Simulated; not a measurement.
# Li2S2H, PBEsol: a self-consistent calculation at fixed positions

Program: an electronic-structure code (development build), plane waves with its own PAW datasets. The cell is a crystal's, with a point defect. It was generated, and needn't be a real material.

## Input

Lengths are in Å, energies in eV and positions fractional. Keys for the starting density, mixing and convergence are left out.

```yaml
crystal:
  lattice:
    - [-6.127028, 0.125948, -0.073683]
    - [0.090466, -2.700775, 2.78515]
    - [-0.024467, 2.683474, 2.767525]
  atoms:
    - { symbol: Li, position: [0.540487, 0.511677, 0.493221] }
    - { symbol: Li, position: [0.011887, 0.437672, 0.458139] }
    - { symbol: S, position: [0.22897, 0.478286, 0.941877] }
    - { symbol: S, position: [0.725389, 0.031478, 0.471527] }
    - { symbol: H, position: [0.253366, 0.132874, 0.980173] }
kpoints:
  mp_grid: { grid: [3, 5, 5], shift: [0.5, 0.5, 0.5] }
magnetization:
  spin_polarized: false
scf:
  occupations: { method: fermi_dirac }
  lower_state_search: "off"
hamiltonian:
  pseudopotentials: { kind: paw }
  xc: pbesol
basis:
  ecutwfc: 420
```

## Result

- Free energy: -2194.1107 eV per cell, -438.8221 eV per atom (its zero depends on the PAW datasets)
- Energy extrapolated to zero smearing: -2194.0707 eV per cell
- Valence electrons: 19
- k-points at the start of the run: 38
- Spin: not polarised

Electrons near each atom are the smooth valence density's integral over a sphere (radii in Å: Li 1.40, S 1.32, H 0.66). The spheres may overlap, only waves up to 11 Å⁻¹ are summed, and the values aren't ionic charges.

| Atom | Electrons |
|---|---|
| Li 1 | 2.99 |
| Li 2 | 2.96 |
| S 3 | 5.47 |
| S 4 | 5.11 |
| H 5 | 0.73 |

Long-wave Fourier components of the smooth valence density, as its integral over the cell times exp(-iG·r), in electrons:

| h k l | d, Å | Re | Im |
|---|---|---|---|
| 1 0 0 | 6.122 | -0.06 | -0.38 |
| 0 1 0 | 3.875 | -3.72 | -2.47 |
| 0 0 1 | 3.853 | -3.66 | 0.12 |
| 1 -1 0 | 3.345 | -0.40 | 6.20 |
| 1 0 1 | 3.281 | 2.52 | -6.93 |
| 1 0 -1 | 3.241 | -0.79 | -6.41 |
| 1 1 0 | 3.207 | -1.20 | 4.10 |
| 2 0 0 | 3.061 | -2.20 | -2.67 |
| 0 1 1 | 2.776 | -0.63 | -0.42 |
| 0 1 -1 | 2.690 | -0.30 | 0.83 |
| 1 -1 -1 | 2.551 | 1.01 | -1.24 |
| 1 1 1 | 2.506 | -1.44 | 0.72 |
| 1 -1 1 | 2.502 | 0.70 | -0.18 |
| 2 -1 0 | 2.458 | -2.87 | 0.66 |

This state isn't known to be the ground state.
